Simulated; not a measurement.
# Pu2SO2, r2SCAN: a self-consistent calculation at fixed positions

Program: an electronic-structure code (development build), plane waves with its own PAW datasets. The cell matches entry 2310990 of the Crystallography Open Database, at 1.006 times its volume per atom.

## Input

Lengths are in Å, energies in eV and positions fractional. Keys for the starting density, mixing and convergence are left out.

```yaml
crystal:
  lattice:
    - [1.96714, 3.407185, 0.0]
    - [-1.96714, 3.407185, 0.0]
    - [0.0, 0.0, 6.801586]
  atoms:
    - { symbol: Pu, position: [0.3333, 0.3334, 0.29] }
    - { symbol: Pu, position: [0.6667, 0.6666, 0.71] }
    - { symbol: S, position: [0.0, 0.0, 0.0] }
    - { symbol: O, position: [0.3333, 0.3334, 0.64] }
    - { symbol: O, position: [0.6667, 0.6666, 0.36] }
kpoints:
  mp_grid: { grid: [5, 5, 3], shift: [0.0, 0.0, 0.5] }
magnetization:
  spin_polarized: false
scf:
  occupations: { method: fermi_dirac }
  lower_state_search: standard
hamiltonian:
  pseudopotentials: { kind: paw }
  xc: r2scan
basis:
  ecutwfc: 500
```

## Result

- Free energy: -32204.1141 eV per cell, -6440.8228 eV per atom (its zero depends on the PAW datasets)
- Energy extrapolated to zero smearing: -32203.9072 eV per cell
- Valence electrons: 50
- k-points at the start of the run: 38 (the crystal's symmetry wasn't imposed)
- Spin: not polarised

Electrons near each atom are the smooth valence density's integral over a sphere (radii in Å: Pu 1.40, S 1.32, O 0.95). The spheres may overlap, only waves up to 11 Å⁻¹ are summed, and the values aren't ionic charges.

| Atom | Electrons |
|---|---|
| Pu 1 | 13.21 |
| Pu 2 | 13.22 |
| S 3 | 5.38 |
| O 4 | 5.75 |
| O 5 | 5.74 |

Long-wave Fourier components of the smooth valence density, as the integral over the cell of the density times exp(-iG·r), in electrons:

| h k l | d, Å | Re | Im |
|---|---|---|---|
| 0 0 1 | 6.802 | -8.74 | 0.00 |
| 0 1 0 | 3.407 | -10.2 | -0.03 |
| 1 0 0 | 3.407 | -10.2 | -0.03 |
| 1 1 0 | 3.407 | -10.2 | 0.03 |
| 0 0 2 | 3.401 | -13.6 | -0.07 |
| 0 1 1 | 3.046 | 0.97 | 0.00 |
| 0 1 -1 | 3.046 | 14.2 | 0.00 |
| 1 0 1 | 3.046 | 0.96 | -0.01 |
| 1 0 -1 | 3.046 | 14.2 | 0.00 |
| 1 1 1 | 3.046 | 14.2 | 0.00 |
| 1 1 -1 | 3.046 | 0.96 | 0.01 |
| 0 1 2 | 2.407 | 4.90 | 0.02 |
| 0 1 -2 | 2.407 | 8.88 | -0.01 |
| 1 0 2 | 2.407 | 4.89 | 0.02 |

This state isn't known to be the ground state.
